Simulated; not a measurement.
# O4Na2Mn2, r2SCAN: a self-consistent calculation at fixed positions

Program: an electronic-structure code (development build), plane waves with its own PAW datasets. The cell is a slab in vacuum. It was generated, and needn't be a real material.

## Input

Lengths are in Å, energies in eV and positions fractional. Keys for the starting density, mixing and convergence are left out.

```yaml
crystal:
  lattice:
    - [4.674455, 0.0, 0.0]
    - [-0.003787, -6.14324, 0.0]
    - [0.0, 0.0, 11.446478]
  atoms:
    - { symbol: O, position: [0.253747, 0.868634, 0.179579] }
    - { symbol: O, position: [0.744602, 0.126175, 0.061784] }
    - { symbol: Na, position: [0.248334, 0.122123, 0.05905] }
    - { symbol: Na, position: [0.746527, 0.859661, 0.183472] }
    - { symbol: Mn, position: [0.242669, 0.621132, 0.060476] }
    - { symbol: Mn, position: [0.74206, 0.364817, 0.18041] }
    - { symbol: O, position: [0.229477, 0.362814, 0.181616] }
    - { symbol: O, position: [0.754606, 0.621325, 0.061806] }
kpoints:
  mp_grid: { grid: [4, 3, 1], shift: [0.5, 0.0, 0.0] }
magnetization:
  spin_polarized: false
scf:
  occupations: { method: fermi_dirac }
  lower_state_search: "off"
hamiltonian:
  pseudopotentials: { kind: paw }
  xc: r2scan
basis:
  ecutwfc: 500
```

## Result

- Free energy: -13049.8461 eV per cell, -1631.2308 eV per atom (its zero depends on the PAW datasets)
- Energy extrapolated to zero smearing: -13049.5763 eV per cell
- Valence electrons: 72
- k-points at the start of the run: 6
- Spin: not polarised

Electrons near each atom are the smooth valence density's integral over a sphere (radii in Å: O 0.95, Na 1.40, Mn 1.40). The spheres may overlap, only waves up to 11 Å⁻¹ are summed, and the values aren't ionic charges.

| Atom | Electrons |
|---|---|
| O 1 | 5.51 |
| O 2 | 5.51 |
| Na 3 | 8.73 |
| Na 4 | 8.70 |
| Mn 5 | 14.02 |
| Mn 6 | 14.08 |
| O 7 | 5.51 |
| O 8 | 5.52 |

Long-wave Fourier components of the smooth valence density, as the integral over the cell of the density times exp(-iG·r), in electrons:

| h k l | d, Å | Re | Im |
|---|---|---|---|
| 0 0 1 | 11.447 | 47.3 | -44.9 |
| 0 1 0 | 6.143 | -7.35 | -0.44 |
| 0 0 2 | 5.723 | 2.44 | -47.5 |
| 0 1 1 | 5.413 | -6.97 | 5.80 |
| 0 1 -1 | 5.413 | -2.88 | -3.05 |
| 1 0 0 | 4.675 | 0.43 | 0.02 |
| 1 0 1 | 4.327 | 5.08 | -4.38 |
| 1 0 -1 | 4.327 | -4.14 | -4.25 |
| 0 1 2 | 4.188 | -1.07 | 8.80 |
| 0 1 -2 | 4.188 | -0.01 | -0.70 |
| 0 0 3 | 3.816 | -16.1 | -18.8 |
| 1 -1 0 | 3.721 | -6.76 | -0.41 |
| 1 1 0 | 3.719 | 5.17 | 0.10 |
| 1 0 2 | 3.620 | 1.22 | -11.8 |

This state isn't known to be the ground state. Spin polarisation was switched off, and a magnetic state may lie much lower.
